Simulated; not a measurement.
# F2Br6, a composed functional: a self-consistent calculation at fixed positions

Program: an electronic-structure code (development build), plane waves with its own PAW datasets. The cell is a known structure type with other elements put in, then strained and with its atoms displaced. It was generated, and needn't be a real material.

## Input

Lengths are in Å, energies in eV and positions fractional. Keys for the starting density, mixing and convergence are left out.

```yaml
crystal:
  lattice:
    - [3.780022, 6.445785, -0.093401]
    - [-3.738444, 6.42178, -0.186375]
    - [0.05146, -0.089405, 4.127188]
  atoms:
    - { symbol: F, position: [0.320472, 0.32734, 0.219448] }
    - { symbol: F, position: [0.666778, 0.662188, 0.722511] }
    - { symbol: Br, position: [0.3661, 0.891646, 0.256316] }
    - { symbol: Br, position: [0.076708, 0.289811, 0.710293] }
    - { symbol: Br, position: [0.729943, 0.354459, 0.26376] }
    - { symbol: Br, position: [0.622331, 0.119531, 0.760323] }
    - { symbol: Br, position: [0.912643, 0.677245, 0.260186] }
    - { symbol: Br, position: [0.275791, 0.613313, 0.757124] }
kpoints:
  mp_grid: { grid: [3, 3, 5], shift: [0.5, 0.5, 0.5] }
magnetization:
  spin_polarized: false
scf:
  occupations: { method: methfessel_paxton, width: 0.0502 }
  lower_state_search: "off"
hamiltonian:
  pseudopotentials: { kind: paw }
  xc: { exchange: rpw86, correlation: lda }
basis:
  ecutwfc: 420
```

## Result

- Free energy: -18785.6212 eV per cell, -2348.2026 eV per atom (its zero depends on the PAW datasets)
- Energy extrapolated to zero smearing: -18785.6214 eV per cell
- Valence electrons: 56
- k-points at the start of the run: 23
- Spin: not polarised

Electrons near each atom are the smooth valence density's integral over a sphere (radii in Å: F 0.96, Br 1.40). The spheres may overlap, only waves up to 11 Å⁻¹ are summed, and the values aren't ionic charges.

| Atom | Electrons |
|---|---|
| F 1 | 6.54 |
| F 2 | 6.54 |
| Br 3 | 5.69 |
| Br 4 | 5.70 |
| Br 5 | 5.71 |
| Br 6 | 5.71 |
| Br 7 | 5.69 |
| Br 8 | 5.69 |

Long-wave Fourier components of the smooth valence density, as its integral over the cell times exp(-iG·r), in electrons:

| h k l | d, Å | Re | Im |
|---|---|---|---|
| 1 0 0 | 6.510 | -5.86 | -0.19 |
| 0 1 0 | 6.469 | -9.70 | -1.68 |
| 1 1 0 | 6.429 | -7.12 | -0.93 |
| 0 0 1 | 4.123 | -1.24 | -0.09 |
| 1 -1 0 | 3.758 | 1.03 | 0.05 |
| 2 1 0 | 3.735 | 2.78 | 0.11 |
| 1 2 0 | 3.712 | 6.86 | -0.88 |
| 0 1 -1 | 3.548 | 4.50 | -0.77 |
| 1 1 -1 | 3.542 | -2.62 | 1.84 |
| 1 0 -1 | 3.484 | 4.08 | -1.05 |
| 1 0 1 | 3.483 | -5.97 | -2.47 |
| 0 1 1 | 3.410 | -3.75 | -1.45 |
| 1 1 1 | 3.404 | 3.56 | 3.85 |
| 2 0 0 | 3.255 | -9.48 | -0.09 |

This state isn't known to be the ground state.
